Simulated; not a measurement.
# H2Rh2Ge2, a composed functional: a self-consistent calculation at fixed positions

Program: an electronic-structure code (development build), plane waves with its own PAW datasets. The cell is a known structure type with other elements put in, at an estimated volume. It was generated, and needn't be a real material.

## Input

Lengths are in Å, energies in eV and positions fractional. Keys for the starting density, mixing and convergence are left out.

```yaml
crystal:
  lattice:
    - [0.0, 3.491789, 0.0]
    - [3.491789, 0.0, 0.0]
    - [1.745894, 1.745894, -6.233848]
  atoms:
    - { symbol: H, position: [0.0, 0.0, 0.0] }
    - { symbol: H, position: [0.75, 0.25, 0.5] }
    - { symbol: Rh, position: [0.16511, 0.16511, 0.66978] }
    - { symbol: Rh, position: [0.91511, 0.41511, 0.16978] }
    - { symbol: Ge, position: [0.5808, 0.5808, 0.8384] }
    - { symbol: Ge, position: [0.3308, 0.8308, 0.3384] }
kpoints:
  mp_grid: { grid: [5, 5, 3], shift: [0.0, 0.0, 0.5] }
magnetization:
  spin_polarized: false
scf:
  occupations: { method: fermi_dirac, width: 0.012 }
  lower_state_search: "off"
hamiltonian:
  pseudopotentials: { kind: paw }
  xc: { exchange: r2scan, correlation: pbe }
basis:
  ecutwfc: 500
```

## Result

- Free energy: -21465.3544 eV per cell, -3577.5591 eV per atom (its zero depends on the PAW datasets)
- Energy extrapolated to zero smearing: -21465.3528 eV per cell
- Valence electrons: 64
- k-points at the start of the run: 24
- Spin: not polarised

Electrons near each atom are the smooth valence density's integral over a sphere (radii in Å: H 0.66, Rh 1.40, Ge 1.40). The spheres may overlap, only waves up to 11 Å⁻¹ are summed, and the values aren't ionic charges.

| Atom | Electrons |
|---|---|
| H 1 | 0.56 |
| H 2 | 0.56 |
| Rh 3 | 16.23 |
| Rh 4 | 16.23 |
| Ge 5 | 12.86 |
| Ge 6 | 12.86 |

Long-wave Fourier components of the smooth valence density, as its integral over the cell times exp(-iG·r), in electrons:

| h k l | d, Å | Re | Im |
|---|---|---|---|
| 0 1 0 | 3.362 | -7.42 | -2.81 |
| 0 1 1 | 3.362 | -7.42 | 2.81 |
| 1 0 0 | 3.362 | 2.81 | -7.42 |
| 1 0 1 | 3.362 | 2.81 | 7.42 |
| 0 0 2 | 3.117 | -19.3 | -1.16 |
| 0 1 2 | 2.673 | -18.2 | 0.85 |
| 0 1 -1 | 2.673 | -18.2 | -0.85 |
| 1 0 2 | 2.673 | -0.85 | -18.2 |
| 1 0 -1 | 2.673 | -0.85 | 18.2 |
| 1 1 0 | 2.296 | 1.67 | -27.9 |
| 1 -1 1 | 2.296 | 1.67 | 27.9 |
| 1 -1 -1 | 2.296 | 1.67 | -27.9 |
| 1 1 2 | 2.296 | 1.67 | 27.9 |
| 0 1 3 | 2.029 | 19.8 | -0.67 |

This state isn't known to be the ground state.
